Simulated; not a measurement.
# K2OsO2Cl4, PBE: a self-consistent calculation at fixed positions

Program: an electronic-structure code (development build), plane waves with its own PAW datasets. The cell is a slab in vacuum. It was generated, and needn't be a real material.

## Input

Lengths are in Å, energies in eV and positions fractional. Keys for the starting density, mixing and convergence are left out.

```yaml
crystal:
  lattice:
    - [6.57229, 0.0, 0.0]
    - [-2.894304, 5.890743, 0.0]
    - [0.0, 0.0, 20.97894512]
  atoms:
    - { symbol: K, position: [0.151723, 0.842981, 0.43507287] }
    - { symbol: K, position: [0.451568, 0.516896, 0.56492167] }
    - { symbol: Os, position: [0.785705, 0.163692, 0.50010105] }
    - { symbol: O, position: [0.92302, 0.062914, 0.55282242] }
    - { symbol: O, position: [0.680298, 0.307813, 0.4464363] }
    - { symbol: Cl, position: [0.937875, 0.510258, 0.56431772] }
    - { symbol: Cl, position: [0.475078, 0.043239, 0.56492713] }
    - { symbol: Cl, position: [0.652622, 0.862007, 0.43807701] }
    - { symbol: Cl, position: [0.124113, 0.331503, 0.43811056] }
kpoints:
  mp_grid: { grid: [3, 3, 1], shift: [0.5, 0.0, 0.0] }
magnetization:
  spin_polarized: false
scf:
  occupations: { method: fermi_dirac }
hamiltonian:
  pseudopotentials: { kind: paw }
  xc: pbe
basis:
  ecutwfc: 420
efield:
  axis: 3
  dipole_correction: true
```

## Result

- Free energy: -19918.9609 eV per cell, -2213.2179 eV per atom (its zero depends on the PAW datasets)
- Energy extrapolated to zero smearing: -19918.9603 eV per cell
- Valence electrons: 74
- k-points at the start of the run: 5
- Spin: not polarised

Electrons near each atom are the smooth valence density's integral over a sphere (radii in Å: K 1.40, Os 1.40, O 0.95, Cl 1.28). The spheres may overlap, only waves up to 11 Å⁻¹ are summed, and the values aren't ionic charges.

| Atom | Electrons |
|---|---|
| K 1 | 7.79 |
| K 2 | 7.79 |
| Os 3 | 15.92 |
| O 4 | 5.67 |
| O 5 | 5.61 |
| Cl 6 | 6.24 |
| Cl 7 | 6.31 |
| Cl 8 | 6.37 |
| Cl 9 | 6.26 |

Long-wave Fourier components of the smooth valence density, as its integral over the cell times exp(-iG·r), in electrons:

| h k l | d, Å | Re | Im |
|---|---|---|---|
| 0 0 1 | 20.979 | -68.8 | 0.21 |
| 0 0 2 | 10.489 | 54.5 | -0.30 |
| 0 0 3 | 6.993 | -34.7 | 0.22 |
| 1 0 0 | 5.899 | 3.33 | 14.6 |
| 0 1 0 | 5.891 | 7.46 | -13.9 |
| 1 0 1 | 5.678 | -4.24 | -16.9 |
| 1 0 -1 | 5.678 | -2.43 | -12.1 |
| 0 1 1 | 5.671 | -6.17 | 11.3 |
| 0 1 -1 | 5.671 | -8.65 | 16.2 |
| 1 -1 0 | 5.575 | -13.3 | 11.7 |
| 1 -1 1 | 5.388 | 12.5 | -10.7 |
| 1 -1 -1 | 5.388 | 13.0 | -12.2 |
| 0 0 4 | 5.245 | 14.0 | 0.01 |
| 1 0 2 | 5.141 | 4.90 | 18.2 |

This state isn't known to be the ground state.
